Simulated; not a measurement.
# Na5SCoO2Sb2Rb2Mn2, a composed functional: a self-consistent calculation at fixed positions

Program: an electronic-structure code (development build), plane waves with its own PAW datasets. The cell is a stack of two films. It was generated, and needn't be a real material.

## Input

Lengths are in Å, energies in eV and positions fractional. Keys for the starting density, mixing and convergence are left out.

```yaml
crystal:
  lattice:
    - [4.742039, -0.189056, -0.031638]
    - [-0.334725, 8.530025, -0.028849]
    - [-0.067845, -0.034942, 10.24362]
  atoms:
    - { symbol: Na, position: [0.457086, 0.075198, 0.116652] }
    - { symbol: S, position: [0.942959, 0.063913, 0.327436] }
    - { symbol: Na, position: [0.937786, 0.828345, 0.109499] }
    - { symbol: Na, position: [0.42677, 0.826789, 0.335172] }
    - { symbol: Na, position: [0.92919, 0.307579, 0.114272] }
    - { symbol: Na, position: [0.459975, 0.305266, 0.334375] }
    - { symbol: Co, position: [0.429017, 0.564791, 0.097423] }
    - { symbol: O, position: [0.427395, 0.781414, 0.102096] }
    - { symbol: O, position: [0.447072, 0.346667, 0.11706] }
    - { symbol: Sb, position: [0.806146, 0.610008, 0.600459] }
    - { symbol: Sb, position: [0.272531, 0.259792, 0.849117] }
    - { symbol: Rb, position: [0.780077, 0.083358, 0.602603] }
    - { symbol: Rb, position: [0.29791, 0.789032, 0.856224] }
    - { symbol: Mn, position: [0.276116, 0.446213, 0.603415] }
    - { symbol: Mn, position: [0.790742, 0.434033, 0.849807] }
kpoints:
  mp_grid: { grid: [4, 2, 2], shift: [0.5, 0.0, 0.5] }
magnetization:
  spin_polarized: false
scf:
  occupations: { method: fermi_dirac }
  lower_state_search: "off"
hamiltonian:
  pseudopotentials: { kind: paw }
  xc: { exchange: r2scan, correlation: pbe }
basis:
  ecutwfc: 500
```

## Result

- Free energy: -41973.0665 eV per cell, -2798.2044 eV per atom (its zero depends on the PAW datasets)
- Energy extrapolated to zero smearing: -41972.8416 eV per cell
- Valence electrons: 158
- k-points at the start of the run: 8
- Spin: not polarised

Electrons near each atom are the smooth valence density's integral over a sphere (radii in Å: Na 1.40, S 1.32, Co 1.39, O 0.95, Sb 1.40, Rb 1.40, Mn 1.40). The spheres may overlap, only waves up to 11 Å⁻¹ are summed, and the values aren't ionic charges.

| Atom | Electrons |
|---|---|
| Na 1 | 8.28 |
| S 2 | 5.27 |
| Na 3 | 8.27 |
| Na 4 | 8.18 |
| Na 5 | 8.33 |
| Na 6 | 8.26 |
| Co 7 | 16.77 |
| O 8 | 5.66 |
| O 9 | 5.62 |
| Sb 10 | 13.08 |
| Sb 11 | 13.05 |
| Rb 12 | 7.49 |
| Rb 13 | 7.51 |
| Mn 14 | 13.95 |
| Mn 15 | 13.90 |

Long-wave Fourier components of the smooth valence density, as its integral over the cell times exp(-iG·r), in electrons:

| h k l | d, Å | Re | Im |
|---|---|---|---|
| 0 0 1 | 10.243 | 23.1 | -2.03 |
| 0 1 0 | 8.510 | -31.8 | -11.4 |
| 0 1 -1 | 6.570 | -11.6 | 17.8 |
| 0 1 1 | 6.521 | 4.91 | -22.8 |
| 0 0 2 | 5.121 | -0.22 | -31.0 |
| 1 0 0 | 4.731 | -24.0 | -10.8 |
| 0 1 -2 | 4.403 | -21.4 | -7.54 |
| 0 1 2 | 4.373 | 6.88 | 24.4 |
| 1 0 -1 | 4.317 | -5.64 | -29.9 |
| 1 -1 0 | 4.281 | 12.3 | 3.90 |
| 1 0 1 | 4.272 | -15.9 | 9.94 |
| 0 2 0 | 4.255 | -2.98 | 14.1 |
| 1 1 0 | 4.003 | 3.70 | -0.33 |
| 1 -1 -1 | 3.962 | -12.7 | -3.28 |

This state isn't known to be the ground state.
